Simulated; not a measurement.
# I2Li2O4H8, a composed functional: a self-consistent calculation at fixed positions

Program: an electronic-structure code (development build), plane waves with its own PAW datasets. The cell is a slab in vacuum. It was generated, and needn't be a real material.

## Input

Lengths are in Å, energies in eV and positions fractional. Keys for the starting density, mixing and convergence are left out.

```yaml
crystal:
  lattice:
    - [8.311096, 0.0, 0.0]
    - [1.081976, -6.865774, 0.0]
    - [0.0, 0.0, 20.45763675]
  atoms:
    - { symbol: I, position: [0.859757, 0.46483, 0.57392194] }
    - { symbol: I, position: [0.392966, 0.223904, 0.58450724] }
    - { symbol: Li, position: [0.403294, 0.476729, 0.44087723] }
    - { symbol: Li, position: [0.257699, 0.835885, 0.52483677] }
    - { symbol: O, position: [0.024301, 0.970561, 0.5394275] }
    - { symbol: O, position: [0.647561, 0.335046, 0.42853055] }
    - { symbol: O, position: [0.175936, 0.605628, 0.46822192] }
    - { symbol: O, position: [0.48821, 0.705266, 0.50003918] }
    - { symbol: H, position: [0.936446, 0.924574, 0.51163193] }
    - { symbol: H, position: [0.719634, 0.387141, 0.45596098] }
    - { symbol: H, position: [0.966211, 0.106456, 0.55210975] }
    - { symbol: H, position: [0.689286, 0.210034, 0.41549276] }
    - { symbol: H, position: [0.115292, 0.691391, 0.43407044] }
    - { symbol: H, position: [0.548057, 0.62619, 0.53353946] }
    - { symbol: H, position: [0.094166, 0.51342, 0.48186581] }
    - { symbol: H, position: [0.563527, 0.795129, 0.48703687] }
kpoints:
  mp_grid: { grid: [3, 3, 1], shift: [0.0, 0.0, 0.0] }
magnetization:
  spin_polarized: false
scf:
  occupations: { method: fermi_dirac, width: 0.0753 }
  lower_state_search: "off"
hamiltonian:
  pseudopotentials: { kind: paw }
  xc: { exchange: rpw86, correlation: pbe }
efield:
  axis: 3
  dipole_correction: true
basis:
  ecutwfc: 420
```

## Result

- Free energy: -17969.4891 eV per cell, -1123.0931 eV per atom (its zero depends on the PAW datasets)
- Energy extrapolated to zero smearing: -17969.4879 eV per cell
- Valence electrons: 72
- k-points at the start of the run: 5
- Spin: not polarised

Electrons near each atom are the smooth valence density's integral over a sphere (radii in Å: I 1.40, Li 1.40, O 0.95, H 0.66). The spheres may overlap, only waves up to 11 Å⁻¹ are summed, and the values aren't ionic charges.

| Atom | Electrons |
|---|---|
| I 1 | 15.03 |
| I 2 | 15.03 |
| Li 3 | 2.70 |
| Li 4 | 2.77 |
| O 5 | 5.88 |
| O 6 | 6.06 |
| O 7 | 5.90 |
| O 8 | 5.99 |
| H 9 | 0.94 |
| H 10 | 1.13 |
| H 11 | 0.90 |
| H 12 | 1.17 |
| H 13 | 0.97 |
| H 14 | 1.04 |
| H 15 | 0.85 |
| H 16 | 0.99 |

Long-wave Fourier components of the smooth valence density, as its integral over the cell times exp(-iG·r), in electrons:

| h k l | d, Å | Re | Im |
|---|---|---|---|
| 0 0 1 | 20.458 | -65.6 | 12.7 |
| 0 0 2 | 10.229 | 48.6 | -21.2 |
| 1 0 0 | 8.210 | -4.66 | -1.90 |
| 1 0 1 | 7.619 | 4.66 | 3.65 |
| 1 0 -1 | 7.619 | 2.83 | 0.66 |
| 0 1 0 | 6.866 | -17.6 | -11.0 |
| 0 0 3 | 6.819 | -26.2 | 23.1 |
| 0 1 1 | 6.509 | 22.5 | 7.74 |
| 0 1 -1 | 6.509 | 9.11 | 8.20 |
| 1 0 2 | 6.403 | -2.60 | -6.15 |
| 1 0 -2 | 6.403 | -0.28 | 0.33 |
| 1 1 0 | 5.723 | 2.47 | -1.79 |
| 0 1 2 | 5.701 | -22.0 | -0.15 |
| 0 1 -2 | 5.701 | 0.03 | 0.17 |

This state isn't known to be the ground state.
